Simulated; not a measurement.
# Cl6Ge2N2, a composed functional: a self-consistent calculation at fixed positions

Program: an electronic-structure code (development build), plane waves with its own PAW datasets. The cell is a known structure type with other elements put in, at an estimated volume. It was generated, and needn't be a real material.

## Input

Lengths are in Å, energies in eV and positions fractional. Keys for the starting density, mixing and convergence are left out.

```yaml
crystal:
  lattice:
    - [6.498644, 0.0, 0.0]
    - [0.0, 6.498644, 0.0]
    - [0.0, 0.0, 4.850709]
  atoms:
    - { symbol: Cl, position: [0.2041, 0.7041, 0.0655] }
    - { symbol: Cl, position: [0.7041, 0.7959, 0.9345] }
    - { symbol: Cl, position: [0.7959, 0.2959, 0.0655] }
    - { symbol: Cl, position: [0.2959, 0.2041, 0.9345] }
    - { symbol: Ge, position: [0.0, 0.5, 0.548] }
    - { symbol: Ge, position: [0.5, 0.0, 0.452] }
    - { symbol: Cl, position: [0.0, 0.0, 0.5] }
    - { symbol: Cl, position: [0.5, 0.5, 0.5] }
    - { symbol: "N", position: [0.0, 0.0, 0.0] }
    - { symbol: "N", position: [0.5, 0.5, 0.0] }
kpoints:
  mp_grid: { grid: [2, 2, 2], shift: [0, 0, 0] }
magnetization:
  spin_polarized: false
scf:
  occupations: { method: fermi_dirac }
hamiltonian:
  pseudopotentials: { kind: paw }
  xc:
    exchange: pbe
    correlation: pbe
    exx: [{ coeff: 0.161, omega: 0.923 }, { coeff: 0.061 }]
basis:
  ecutwfc: 420
```

## Result

The hybrid ran on the mesh above. Its free energy and density were then corrected to a 3×3×4 mesh, by adding the change that a PBE run showed between the two meshes.

- Free energy: -15827.8780 eV per cell, -1582.7878 eV per atom (its zero depends on the PAW datasets)
- Valence electrons: 80
- k-points at the start of the run: 6
- Spin: not polarised

Electrons near each atom are the smooth valence density's integral over a sphere (radii in Å: Cl 1.28, Ge 1.40, N 1.02). The spheres may overlap, only waves up to 11 Å⁻¹ are summed, and the values aren't ionic charges.

| Atom | Electrons |
|---|---|
| Cl 1 | 6.08 |
| Cl 2 | 6.08 |
| Cl 3 | 6.08 |
| Cl 4 | 6.08 |
| Ge 5 | 11.99 |
| Ge 6 | 11.99 |
| Cl 7 | 6.05 |
| Cl 8 | 6.05 |
| N 9 | 4.22 |
| N 10 | 4.22 |

Long-wave Fourier components of the smooth valence density, as its integral over the cell times exp(-iG·r), in electrons:

| h k l | d, Å | Re | Im |
|---|---|---|---|
| 0 0 1 | 4.851 | -4.55 | 0.00 |
| 1 1 0 | 4.595 | -5.67 | 0.00 |
| 1 -1 0 | 4.595 | -5.67 | 0.00 |
| 0 1 1 | 3.887 | 0.00 | -4.21 |
| 0 1 -1 | 3.887 | 0.00 | 4.21 |
| 1 0 1 | 3.887 | 0.00 | 4.21 |
| 1 0 -1 | 3.887 | 0.00 | -4.21 |
| 1 1 1 | 3.336 | 16.7 | -5.85 |
| 1 1 -1 | 3.336 | 16.7 | 5.85 |
| 1 -1 1 | 3.336 | 16.7 | 5.85 |
| 1 -1 -1 | 3.336 | 16.7 | -5.85 |
| 0 2 0 | 3.249 | 21.2 | 0.00 |
| 2 0 0 | 3.249 | 21.2 | 0.00 |
| 1 2 0 | 2.906 | -6.95 | 0.00 |

This state isn't known to be the ground state.
